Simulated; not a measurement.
# Au5Se, r2SCAN: a self-consistent calculation at fixed positions

Program: an electronic-structure code (development build), plane waves with its own PAW datasets. The system is an isolated atom, molecule or cluster in a periodic box.

## Input

Lengths are in Å, energies in eV and positions fractional. Keys for the starting density, mixing and convergence are left out.

```yaml
crystal:
  lattice:
    - [13.959304, 0.0, 0.0]
    - [0.0, 9.19857, 0.0]
    - [0.0, 0.0, 12.831843]
  atoms:
    - { symbol: Au, position: [0.440080428, 0.432178974, 0.594816325], spin: 0.1667 }
    - { symbol: Au, position: [0.260903328, 0.406647136, 0.501477393], spin: 0.1667 }
    - { symbol: Au, position: [0.609812611, 0.454869428, 0.692921465], spin: 0.1667 }
    - { symbol: Se, position: [0.578543836, 0.593352864, 0.508865582], spin: 0.1667 }
    - { symbol: Au, position: [0.564031552, 0.482295263, 0.307078535], spin: 0.1667 }
    - { symbol: Au, position: [0.739096672, 0.50232845, 0.401558391], spin: 0.1667 }
kpoints:
  mp_grid: { grid: [1, 1, 1], shift: [0.0, 0.0, 0.0] }
magnetization:
  spin_polarized: true
scf:
  occupations: { method: gaussian, width: 0.0705 }
hamiltonian:
  pseudopotentials: { kind: paw }
  xc: r2scan
basis:
  ecutwfc: 500
```

## Result

- Free energy: -71285.4027 eV per cell, -11880.9004 eV per atom (its zero depends on the PAW datasets)
- Energy extrapolated to zero smearing: -71285.4027 eV per cell
- Valence electrons: 111
- k-points at the start of the run: 1
- Spin: collinear
- Total spin moment of the cell: about 1.0 μB

Electrons near each atom are the smooth valence density's integral over a sphere (radii in Å: Au 1.40, Se 1.40). The spheres may overlap, only waves up to 11 Å⁻¹ are summed, and the values aren't ionic charges. The spin moments are the program's own, from other spheres that don't overlap.

| Atom | Electrons | Spin moment, μB |
|---|---|---|
| Au 1 | 17.67 | 0.03 |
| Au 2 | 17.67 | 0.01 |
| Au 3 | 17.67 | 0.07 |
| Se 4 | 14.71 | 0.30 |
| Au 5 | 17.63 | 0.08 |
| Au 6 | 17.63 | 0.07 |

Long-wave Fourier components of the smooth valence density, as its integral over the cell times exp(-iG·r), in electrons:

| h k l | d, Å | Re | Im |
|---|---|---|---|
| 1 0 0 | 13.959 | -64.9 | 19.4 |
| 0 0 1 | 12.832 | -77.4 | 0.76 |
| 1 0 1 | 9.447 | 50.2 | -11.7 |
| 1 0 -1 | 9.447 | 30.5 | 2.16 |
| 0 1 0 | 9.199 | -96.9 | -15.7 |
| 1 1 0 | 7.681 | 44.2 | -14.6 |
| 1 -1 0 | 7.681 | 69.7 | -26.0 |
| 0 1 1 | 7.476 | 72.9 | 10.6 |
| 0 1 -1 | 7.476 | 59.7 | 8.82 |
| 2 0 0 | 6.980 | 1.51 | -29.8 |
| 1 1 1 | 6.590 | -34.7 | 11.4 |
| 1 1 -1 | 6.590 | -5.74 | -0.11 |
| 1 -1 1 | 6.590 | -53.1 | 12.3 |
| 1 -1 -1 | 6.590 | -44.5 | 2.81 |

This state isn't known to be the ground state.
